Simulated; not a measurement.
# Cr, PBE0: a self-consistent calculation at fixed positions

Program: an electronic-structure code (development build), plane waves with its own PAW datasets. The cell matches entry 5000220 of the Crystallography Open Database, at 1.040 times its volume per atom.

## Input

Lengths are in Å, energies in eV and positions fractional. Keys for the starting density, mixing and convergence are left out.

```yaml
crystal:
  lattice:
    - [-1.460947, 1.460947, 1.460947]
    - [1.460947, -1.460947, 1.460947]
    - [1.460947, 1.460947, -1.460947]
  atoms:
    - { symbol: Cr, position: [0.0, 0.0, 0.0], spin: 3.0 }
kpoints:
  mp_grid: { grid: [8, 8, 8], shift: [0, 0, 0] }
magnetization:
  spin_polarized: true
scf:
  occupations: { method: fermi_dirac, width: 0.0405 }
hamiltonian:
  pseudopotentials: { kind: paw }
  xc: pbe0
basis:
  ecutwfc: 420
```

## Result

- Free energy: -3375.7423 eV per cell, -3375.7423 eV per atom (its zero depends on the PAW datasets)
- Energy extrapolated to zero smearing: -3375.7423 eV per cell
- Valence electrons: 14
- k-points at the start of the run: 29
- Spin: collinear, with every site's spin moment under 0.01 μB

Electrons near each atom are the smooth valence density's integral over a sphere (radii in Å: Cr 1.40). The spheres may overlap, only waves up to 11 Å⁻¹ are summed, and the values aren't ionic charges.

| Atom | Electrons |
|---|---|
| Cr 1 | 13.75 |

Long-wave Fourier components of the smooth valence density, as its integral over the cell times exp(-iG·r), in electrons:

| h k l | d, Å | Re | Im |
|---|---|---|---|
| 0 0 1 | 2.066 | 6.71 | 0.00 |
| 0 1 0 | 2.066 | 6.71 | 0.00 |
| 0 1 -1 | 2.066 | 6.71 | 0.00 |
| 1 0 0 | 2.066 | 6.71 | 0.00 |
| 1 0 -1 | 2.066 | 6.71 | 0.00 |
| 1 -1 0 | 2.066 | 6.71 | 0.00 |
| 1 1 -1 | 1.461 | 4.16 | 0.00 |
| 1 -1 1 | 1.461 | 4.16 | 0.00 |
| 1 -1 -1 | 1.461 | 4.16 | 0.00 |
| 0 1 1 | 1.193 | 2.80 | 0.00 |
| 0 1 -2 | 1.193 | 2.80 | 0.00 |
| 0 2 -1 | 1.193 | 2.80 | 0.00 |
| 1 0 1 | 1.193 | 2.80 | 0.00 |
| 1 0 -2 | 1.193 | 2.80 | 0.00 |

This state isn't known to be the ground state.
